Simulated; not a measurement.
# CsNbO3, PBE: a self-consistent calculation at fixed positions

Program: an electronic-structure code (development build), plane waves with its own PAW datasets. The cell is a known structure type with other elements put in, at an estimated volume. It was generated, and needn't be a real material.

## Input

Lengths are in Å, energies in eV and positions fractional. Keys for the starting density, mixing and convergence are left out.

```yaml
crystal:
  lattice:
    - [-4.028012, 0.0, 0.0]
    - [0.0, -2.935829, 2.957513]
    - [0.0, 2.935829, 2.957513]
  atoms:
    - { symbol: Cs, position: [0.0, 0.02736, 0.02736] }
    - { symbol: Nb, position: [0.5, 0.5057, 0.5057] }
    - { symbol: O, position: [0.0, 0.5487, 0.5487] }
    - { symbol: O, position: [0.5, 0.0581, 0.5403] }
    - { symbol: O, position: [0.5, 0.5403, 0.0581] }
kpoints:
  mp_grid: { grid: [5, 4, 4], shift: [0.5, 0.0, 0.0] }
magnetization:
  spin_polarized: false
scf:
  occupations: { method: fermi_dirac }
  lower_state_search: "off"
hamiltonian:
  pseudopotentials: { kind: paw }
  xc: pbe
basis:
  ecutwfc: 420
```

## Result

- Free energy: -11929.2996 eV per cell, -2385.8599 eV per atom (its zero depends on the PAW datasets)
- Energy extrapolated to zero smearing: -11929.2996 eV per cell
- Valence electrons: 40
- k-points at the start of the run: 21
- Spin: not polarised

Electrons near each atom are the smooth valence density's integral over a sphere (radii in Å: Cs 1.40, Nb 1.40, O 0.95). The spheres may overlap, only waves up to 11 Å⁻¹ are summed, and the values aren't ionic charges.

| Atom | Electrons |
|---|---|
| Cs 1 | 6.84 |
| Nb 2 | 11.93 |
| O 3 | 5.73 |
| O 4 | 5.73 |
| O 5 | 5.73 |

Long-wave Fourier components of the smooth valence density, as the integral over the cell of the density times exp(-iG·r), in electrons:

| h k l | d, Å | Re | Im |
|---|---|---|---|
| 0 1 0 | 4.167 | -8.97 | 0.42 |
| 0 0 1 | 4.167 | -8.97 | 0.42 |
| 1 0 0 | 4.028 | -8.85 | 0.00 |
| 0 1 1 | 2.958 | 5.67 | 1.25 |
| 0 1 -1 | 2.936 | 4.95 | 0.00 |
| 1 0 1 | 2.896 | 5.05 | 1.14 |
| 1 0 -1 | 2.896 | 5.05 | -1.14 |
| 1 1 0 | 2.896 | 5.05 | 1.14 |
| 1 -1 0 | 2.896 | 5.05 | -1.14 |
| 1 1 1 | 2.384 | 5.62 | -6.73 |
| 1 -1 -1 | 2.384 | 5.62 | 6.73 |
| 1 1 -1 | 2.373 | 7.69 | 0.00 |
| 1 -1 1 | 2.373 | 7.69 | 0.00 |
| 0 2 0 | 2.084 | 12.6 | -6.15 |

This state isn't known to be the ground state.
